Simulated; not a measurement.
# Be2, PBEsol: a self-consistent calculation at fixed positions

Program: an electronic-structure code (development build), plane waves with its own PAW datasets. The cell is a crystal's, with a point defect. It was generated, and needn't be a real material.

## Input

Lengths are in Å, energies in eV and positions fractional. Keys for the starting density, mixing and convergence are left out.

```yaml
crystal:
  lattice:
    - [2.115221, 3.486769, -0.072863]
    - [-2.161181, 3.513304, 0.004907]
    - [-0.055884, -0.028193, 2.791836]
  atoms:
    - { symbol: Be, position: [0.329066, 0.329097, 0.491837] }
    - { symbol: Be, position: [0.642166, 0.664219, 0.531545] }
kpoints:
  mp_grid: { grid: [5, 5, 6], shift: [0.5, 0.0, 0.5] }
magnetization:
  spin_polarized: false
scf:
  occupations: { method: fermi_dirac }
  lower_state_search: "off"
hamiltonian:
  pseudopotentials: { kind: paw }
  xc: pbesol
basis:
  ecutwfc: 420
```

## Result

- Free energy: -177.0322 eV per cell, -88.5161 eV per atom (its zero depends on the PAW datasets)
- Energy extrapolated to zero smearing: -177.0085 eV per cell
- Valence electrons: 4
- k-points at the start of the run: 75
- Spin: not polarised

Electrons near each atom are the smooth valence density's integral over a sphere (radii in Å: Be 1.31). The spheres may overlap, only waves up to 11 Å⁻¹ are summed, and the values aren't ionic charges.

| Atom | Electrons |
|---|---|
| Be 1 | 1.31 |
| Be 2 | 1.31 |

Long-wave Fourier components of the smooth valence density, as its integral over the cell times exp(-iG·r), in electrons:

| h k l | d, Å | Re | Im |
|---|---|---|---|
| 0 1 0 | 3.669 | -0.70 | -0.01 |
| 1 0 0 | 3.626 | -0.78 | -0.07 |
| 1 1 0 | 3.499 | -0.51 | -0.06 |
| 0 0 1 | 2.790 | -0.63 | 0.05 |
| 1 0 -1 | 2.259 | 0.12 | 0.02 |
| 0 1 1 | 2.245 | 0.12 | -0.01 |
| 1 1 -1 | 2.203 | 0.06 | 0.01 |
| 0 1 -1 | 2.197 | 0.10 | 0.01 |
| 1 0 1 | 2.167 | 0.12 | 0.00 |
| 1 1 1 | 2.160 | 0.04 | 0.00 |
| 1 -1 0 | 2.137 | 0.07 | 0.01 |
| 0 2 0 | 1.835 | 0.12 | 0.01 |
| 2 0 0 | 1.813 | 0.11 | 0.02 |
| 2 2 0 | 1.750 | 0.11 | 0.02 |

This state isn't known to be the ground state.
